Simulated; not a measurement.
# CoF3, a composed functional: a self-consistent calculation at fixed positions

Program: an electronic-structure code (development build), plane waves with its own PAW datasets. The cell is a known structure type with other elements put in, at an estimated volume. It was generated, and needn't be a real material.

## Input

Lengths are in Å, energies in eV and positions fractional. Keys for the starting density, mixing and convergence are left out.

```yaml
crystal:
  lattice:
    - [3.778327, 0.0, 0.0]
    - [0.0, 3.778327, 0.0]
    - [0.0, 0.0, 3.778327]
  atoms:
    - { symbol: Co, position: [0.0, 0.0, 0.0], spin: 3.0 }
    - { symbol: F, position: [0.5, 0.0, 0.0] }
    - { symbol: F, position: [0.0, 0.5, 0.0] }
    - { symbol: F, position: [0.0, 0.0, 0.5] }
kpoints:
  mp_grid: { grid: [5, 5, 5], shift: [0, 0, 0] }
magnetization:
  spin_polarized: true
scf:
  occupations: { method: fermi_dirac }
hamiltonian:
  pseudopotentials: { kind: paw }
  xc:
    exchange: pbe
    correlation: pbe
    exx: { coeff: 0.324, omega: 0.157 }
basis:
  ecutwfc: 420
```

## Result

- Free energy: -7548.6596 eV per cell, -1887.1649 eV per atom (its zero depends on the PAW datasets)
- Energy extrapolated to zero smearing: -7548.6596 eV per cell
- Valence electrons: 38
- k-points at the start of the run: 10
- Spin: collinear
- Total spin moment of the cell: about 4.0 μB

Electrons near each atom are the smooth valence density's integral over a sphere (radii in Å: Co 1.39, F 0.96). The spheres may overlap, only waves up to 11 Å⁻¹ are summed, and the values aren't ionic charges. The spin moments are the program's own, from other spheres that don't overlap.

| Atom | Electrons | Spin moment, μB |
|---|---|---|
| Co 1 | 17.13 | 3.32 |
| F 2 | 6.81 | 0.15 |
| F 3 | 6.80 | 0.17 |
| F 4 | 6.80 | 0.17 |

Long-wave Fourier components of the smooth valence density, as the integral over the cell of the density times exp(-iG·r), in electrons:

| h k l | d, Å | Re | Im |
|---|---|---|---|
| 0 0 1 | 3.778 | 19.4 | 0.00 |
| 0 1 0 | 3.778 | 19.4 | 0.00 |
| 1 0 0 | 3.778 | 19.3 | 0.00 |
| 0 1 1 | 2.672 | 6.36 | 0.00 |
| 0 1 -1 | 2.672 | 6.19 | 0.00 |
| 1 0 1 | 2.672 | 6.23 | 0.00 |
| 1 0 -1 | 2.672 | 6.23 | 0.00 |
| 1 1 0 | 2.672 | 6.23 | 0.00 |
| 1 -1 0 | 2.672 | 6.23 | 0.00 |
| 1 1 1 | 2.181 | -3.01 | 0.00 |
| 1 1 -1 | 2.181 | -3.12 | 0.00 |
| 1 -1 1 | 2.181 | -3.12 | 0.00 |
| 1 -1 -1 | 2.181 | -3.01 | 0.00 |
| 0 0 2 | 1.889 | 20.4 | 0.00 |

This state isn't known to be the ground state. A hybrid can settle in a wrong state on a partly filled d or f shell, so these values are doubtful.
